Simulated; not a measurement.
# O4Al2I2, r2SCAN: a self-consistent calculation at fixed positions

Program: an electronic-structure code (development build), plane waves with its own PAW datasets. The cell is a known structure type with other elements put in, then strained and with its atoms displaced. It was generated, and needn't be a real material.

## Input

Lengths are in Å, energies in eV and positions fractional. Keys for the starting density, mixing and convergence are left out.

```yaml
crystal:
  lattice:
    - [0.074584, 4.049944, 3.844851]
    - [4.09469, -0.085559, 4.004994]
    - [3.912485, 4.027882, 0.096647]
  atoms:
    - { symbol: O, position: [0.132795, 0.137171, 0.109644] }
    - { symbol: O, position: [0.625766, 0.145282, 0.11285] }
    - { symbol: O, position: [0.140107, 0.102111, 0.631412] }
    - { symbol: O, position: [0.136867, 0.634244, 0.118134] }
    - { symbol: Al, position: [0.986948, 0.026947, 0.011398] }
    - { symbol: Al, position: [0.282147, 0.231858, 0.248215] }
    - { symbol: I, position: [0.491945, 0.481702, 0.504729] }
    - { symbol: I, position: [0.765065, 0.742392, 0.751485] }
kpoints:
  mp_grid: { grid: [4, 4, 4], shift: [0.0, 0.5, 0.0] }
magnetization:
  spin_polarized: false
scf:
  occupations: { method: fermi_dirac, width: 0.0167 }
  lower_state_search: "off"
hamiltonian:
  pseudopotentials: { kind: paw }
  xc: r2scan
basis:
  ecutwfc: 500
```

## Result

- Free energy: -18412.0856 eV per cell, -2301.5107 eV per atom (its zero depends on the PAW datasets)
- Energy extrapolated to zero smearing: -18412.0843 eV per cell
- Valence electrons: 64
- k-points at the start of the run: 32
- Spin: not polarised

Electrons near each atom are the smooth valence density's integral over a sphere (radii in Å: O 0.95, Al 1.40, I 1.40). The spheres may overlap, only waves up to 11 Å⁻¹ are summed, and the values aren't ionic charges.

| Atom | Electrons |
|---|---|
| O 1 | 5.84 |
| O 2 | 5.99 |
| O 3 | 5.83 |
| O 4 | 5.64 |
| Al 5 | 5.18 |
| Al 6 | 5.05 |
| I 7 | 14.77 |
| I 8 | 14.77 |

Long-wave Fourier components of the smooth valence density, as its integral over the cell times exp(-iG·r), in electrons:

| h k l | d, Å | Re | Im |
|---|---|---|---|
| 0 1 0 | 4.753 | -4.57 | 2.38 |
| 1 1 1 | 4.622 | -4.18 | -6.46 |
| 1 0 0 | 4.497 | -3.96 | 2.72 |
| 0 0 1 | 4.467 | -2.95 | 5.35 |
| 1 0 1 | 4.080 | 0.51 | 1.83 |
| 0 1 1 | 3.959 | -0.68 | 0.11 |
| 1 1 0 | 3.870 | 0.83 | 2.47 |
| 1 -1 0 | 2.879 | 19.7 | -3.44 |
| 1 2 1 | 2.862 | 19.5 | 3.15 |
| 0 1 -1 | 2.829 | 19.6 | -0.12 |
| 1 1 2 | 2.805 | 19.3 | 0.01 |
| 2 1 1 | 2.788 | 18.8 | -0.29 |
| 1 0 -1 | 2.682 | 18.4 | -0.61 |
| 1 -1 1 | 2.486 | -11.9 | 14.8 |

This state isn't known to be the ground state.
